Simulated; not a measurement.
# Ni2TaFe3, PBE: a self-consistent calculation at fixed positions

Program: an electronic-structure code (development build), plane waves with its own PAW datasets. The cell is a known structure type with other elements put in, at an estimated volume. It was generated, and needn't be a real material.

## Input

Lengths are in Å, energies in eV and positions fractional. Keys for the starting density, mixing and convergence are left out.

```yaml
crystal:
  lattice:
    - [2.75764019, 4.77637122, 0.0]
    - [-2.75764019, 4.77637122, 0.0]
    - [0.0, 0.0, 3.7086396]
  atoms:
    - { symbol: Ni, position: [0.3333, 0.3334, 0.5], spin: 2, spin_axis: [-0.897, 0.42985, -0.10308] }
    - { symbol: Ni, position: [0.6666, 0.6667, 0.5], spin: 2, spin_axis: [-0.23973, 0.57828, 0.77983] }
    - { symbol: Ta, position: [0.0, 0.0, 0.0] }
    - { symbol: Fe, position: [0.5, 0.5, 0.0], spin: 4, spin_axis: [0.92292, 0.13153, -0.36182] }
    - { symbol: Fe, position: [0.5, 0.0, 0.0], spin: 4, spin_axis: [-0.9087, 0.1882, -0.37262] }
    - { symbol: Fe, position: [0.0, 0.5, 0.0], spin: 4, spin_axis: [-0.13985, -0.86387, -0.48391] }
kpoints:
  mp_grid: { grid: [4, 4, 5], shift: [0.0, 0.0, 0.0] }
magnetization:
  noncollinear: true
  spin_orbit: false
scf:
  occupations: { method: fermi_dirac }
hamiltonian:
  pseudopotentials: { kind: paw }
  xc: pbe
basis:
  ecutwfc: 420
```

## Result

- Free energy: -35049.1263 eV per cell, -5841.5211 eV per atom (its zero depends on the PAW datasets)
- Energy extrapolated to zero smearing: -35048.9904 eV per cell
- Valence electrons: 97
- k-points at the start of the run: 48
- Spin: spinor wavefunctions
- Total spin moment of the cell: about (-0.9, -1.8, -7.7) μB

Electrons near each atom are the smooth valence density's integral over a sphere (radii in Å: Ni 1.38, Ta 1.40, Fe 1.40). The spheres may overlap, only waves up to 11 Å⁻¹ are summed, and the values aren't ionic charges. The spin moments are the program's own, under a smooth weight round each atom that overlaps its neighbours', so an atom can show some of a neighbour's spin and they needn't add up to the total.

| Atom | Electrons | Spin moment (x, y, z), μB |
|---|---|---|
| Ni 1 | 17.67 | -0.10, -0.19, -0.81 |
| Ni 2 | 17.67 | -0.10, -0.19, -0.81 |
| Ta 3 | 10.87 | 0.06, 0.12, 0.52 |
| Fe 4 | 15.66 | -0.27, -0.54, -2.28 |
| Fe 5 | 15.66 | -0.27, -0.54, -2.28 |
| Fe 6 | 15.66 | -0.27, -0.54, -2.28 |

Long-wave Fourier components of the smooth valence density, as its integral over the cell times exp(-iG·r), in electrons:

| h k l | d, Å | Re | Im |
|---|---|---|---|
| 0 1 0 | 4.776 | -20.2 | 0.01 |
| 1 0 0 | 4.776 | -20.2 | -0.01 |
| 1 1 0 | 4.776 | -20.2 | 0.00 |
| 0 0 1 | 3.709 | 16.3 | 0.00 |
| 0 1 1 | 2.929 | 8.45 | 0.00 |
| 0 1 -1 | 2.929 | 8.45 | 0.00 |
| 1 0 1 | 2.929 | 8.45 | 0.00 |
| 1 0 -1 | 2.929 | 8.45 | 0.00 |
| 1 1 1 | 2.929 | 8.44 | 0.00 |
| 1 1 -1 | 2.929 | 8.44 | 0.00 |
| 1 -1 0 | 2.758 | 20.9 | 0.02 |
| 1 2 0 | 2.758 | 20.9 | -0.01 |
| 2 1 0 | 2.758 | 20.9 | 0.01 |
| 0 2 0 | 2.388 | 21.9 | 0.01 |

This state isn't known to be the ground state.
